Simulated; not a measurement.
# Ni4Ho4, PBE +U: a self-consistent calculation at fixed positions

Program: an electronic-structure code (development build), plane waves with its own PAW datasets. The cell matches entry 1527413 of the Crystallography Open Database, at 1.038 times its volume per atom.

## Input

Lengths are in Å, energies in eV and positions fractional. Keys for the starting density, mixing and convergence are left out.

```yaml
crystal:
  lattice:
    - [7.09820846, 0.0, 0.0]
    - [0.0, 4.19209458, 0.0]
    - [0.0, 0.0, 5.49832695]
  atoms:
    - { symbol: Ni, position: [0.027, 0.25, 0.615], spin: 2.0 }
    - { symbol: Ni, position: [0.473, 0.75, 0.115], spin: -2.0 }
    - { symbol: Ni, position: [0.527, 0.25, 0.885], spin: 2.0 }
    - { symbol: Ni, position: [0.973, 0.75, 0.385], spin: -2.0 }
    - { symbol: Ho, position: [0.181, 0.25, 0.128], spin: 4.0 }
    - { symbol: Ho, position: [0.319, 0.75, 0.628], spin: -4.0 }
    - { symbol: Ho, position: [0.681, 0.25, 0.372], spin: 4.0 }
    - { symbol: Ho, position: [0.819, 0.75, 0.872], spin: -4.0 }
kpoints:
  mp_grid: { grid: [3, 4, 4], shift: [0.0, 0.5, 0.5] }
magnetization:
  spin_polarized: true
scf:
  occupations: { method: fermi_dirac }
hamiltonian:
  pseudopotentials: { kind: paw }
  xc: pbe
  hubbard:
    projectors: all-electron-ortho-atomic
    sites:
      - { species: Ho, l: f, u_eff: 2.23 }
      - { species: Ni, l: d, u_eff: 4.8 }
basis:
  ecutwfc: 420
```

## Result

- Free energy: -68629.0893 eV per cell, -8578.6362 eV per atom (its zero depends on the PAW datasets)
- Energy extrapolated to zero smearing: -68628.9097 eV per cell
- Valence electrons: 156
- k-points at the start of the run: 24 (the crystal's symmetry wasn't imposed)
- Spin: collinear
- Total spin moment of the cell: about 0.0 μB

Electrons near each atom are the smooth valence density's integral over a sphere (radii in Å: Ni 1.38, Ho 1.40). The spheres may overlap, only waves up to 11 Å⁻¹ are summed, and the values aren't ionic charges. The spin moments are the program's own, from other spheres that don't overlap.

| Atom | Electrons | Spin moment, μB |
|---|---|---|
| Ni 1 | 17.74 | 0.00 |
| Ni 2 | 17.74 | 0.00 |
| Ni 3 | 17.74 | 0.00 |
| Ni 4 | 17.74 | 0.00 |
| Ho 5 | 18.83 | 3.71 |
| Ho 6 | 18.83 | -3.71 |
| Ho 7 | 18.83 | 3.71 |
| Ho 8 | 18.83 | -3.71 |

Long-wave Fourier components of the smooth valence density, as its integral over the cell times exp(-iG·r), in electrons:

| h k l | d, Å | Re | Im |
|---|---|---|---|
| 1 0 1 | 4.347 | -27.3 | 0.00 |
| 1 0 -1 | 4.347 | -27.3 | 0.00 |
| 2 0 0 | 3.549 | 17.0 | 0.00 |
| 0 1 1 | 3.334 | -3.37 | 0.00 |
| 0 1 -1 | 3.334 | 3.36 | 0.00 |
| 1 1 1 | 3.018 | -27.1 | 0.00 |
| 1 1 -1 | 3.018 | -27.1 | 0.00 |
| 1 -1 1 | 3.018 | 27.1 | 0.00 |
| 1 -1 -1 | 3.018 | 27.1 | 0.00 |
| 2 0 1 | 2.982 | -17.4 | 0.00 |
| 2 0 -1 | 2.982 | 17.4 | 0.00 |
| 0 0 2 | 2.749 | 4.46 | 0.00 |
| 2 1 0 | 2.709 | -55.5 | 0.00 |
| 2 -1 0 | 2.709 | 55.5 | 0.00 |

This state isn't known to be the ground state. An open f shell has many self-consistent states, and a run often ends in a higher one.
